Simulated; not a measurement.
# Ag4S6Ge2, a composed functional: a self-consistent calculation at fixed positions

Program: an electronic-structure code (development build), plane waves with its own PAW datasets. The cell is strained, with displaced atoms. It was generated, and needn't be a real material.

## Input

Lengths are in Å, energies in eV and positions fractional. Keys for the starting density, mixing and convergence are left out.

```yaml
crystal:
  lattice:
    - [5.952284, 3.536207, -0.050636]
    - [5.94714, -3.52764, -0.053648]
    - [0.056109, -0.002699, -6.35383]
  atoms:
    - { symbol: Ag, position: [0.993337, 0.301337, 0.032003] }
    - { symbol: Ag, position: [0.007766, 0.674141, 0.508226] }
    - { symbol: Ag, position: [0.697184, 0.013831, 0.022854] }
    - { symbol: Ag, position: [0.308381, 0.003053, 0.523434] }
    - { symbol: S, position: [0.316561, 0.678691, 0.68124] }
    - { symbol: S, position: [0.667686, 0.335292, 0.180369] }
    - { symbol: S, position: [0.941802, 0.342643, 0.605141] }
    - { symbol: S, position: [0.050211, 0.666568, 0.112033] }
    - { symbol: S, position: [0.666976, 0.046455, 0.569858] }
    - { symbol: S, position: [0.34163, 0.959357, 0.100024] }
    - { symbol: Ge, position: [0.412652, 0.605908, 0.040018] }
    - { symbol: Ge, position: [0.623557, 0.403386, 0.522762] }
kpoints:
  mp_grid: { grid: [3, 3, 3], shift: [0.0, 0.5, 0.5] }
magnetization:
  spin_polarized: false
scf:
  occupations: { method: fermi_dirac }
  lower_state_search: "off"
hamiltonian:
  pseudopotentials: { kind: paw }
  xc: { exchange: r2scan, correlation: pbe }
basis:
  ecutwfc: 500
```

## Result

- Free energy: -44455.5004 eV per cell, -3704.6250 eV per atom (its zero depends on the PAW datasets)
- Energy extrapolated to zero smearing: -44455.5003 eV per cell
- Valence electrons: 140
- k-points at the start of the run: 14
- Spin: not polarised

Electrons near each atom are the smooth valence density's integral over a sphere (radii in Å: Ag 1.40, S 1.32, Ge 1.40). The spheres may overlap, only waves up to 11 Å⁻¹ are summed, and the values aren't ionic charges.

| Atom | Electrons |
|---|---|
| Ag 1 | 18.06 |
| Ag 2 | 18.07 |
| Ag 3 | 18.01 |
| Ag 4 | 18.01 |
| S 5 | 5.46 |
| S 6 | 5.79 |
| S 7 | 5.50 |
| S 8 | 5.34 |
| S 9 | 5.32 |
| S 10 | 5.37 |
| Ge 11 | 13.26 |
| Ge 12 | 13.32 |

Long-wave Fourier components of the smooth valence density, as the integral over the cell of the density times exp(-iG·r), in electrons:

| h k l | d, Å | Re | Im |
|---|---|---|---|
| 0 0 1 | 6.353 | -1.21 | -4.76 |
| 1 0 0 | 6.078 | 2.78 | 2.43 |
| 0 1 0 | 6.070 | 0.71 | -2.02 |
| 1 1 0 | 5.949 | 7.05 | -3.37 |
| 0 1 1 | 4.410 | 0.51 | -10.4 |
| 1 0 1 | 4.410 | 1.68 | 10.8 |
| 1 1 1 | 4.381 | 5.36 | -0.24 |
| 1 0 -1 | 4.374 | -4.24 | 12.0 |
| 0 1 -1 | 4.368 | 4.52 | -12.7 |
| 1 1 -1 | 4.305 | 2.56 | 0.97 |
| 1 -1 0 | 3.532 | -31.1 | -0.48 |
| 2 1 0 | 3.460 | -51.6 | 5.53 |
| 1 2 0 | 3.456 | -51.9 | 1.03 |
| 0 0 2 | 3.176 | 68.6 | -36.6 |

This state isn't known to be the ground state.
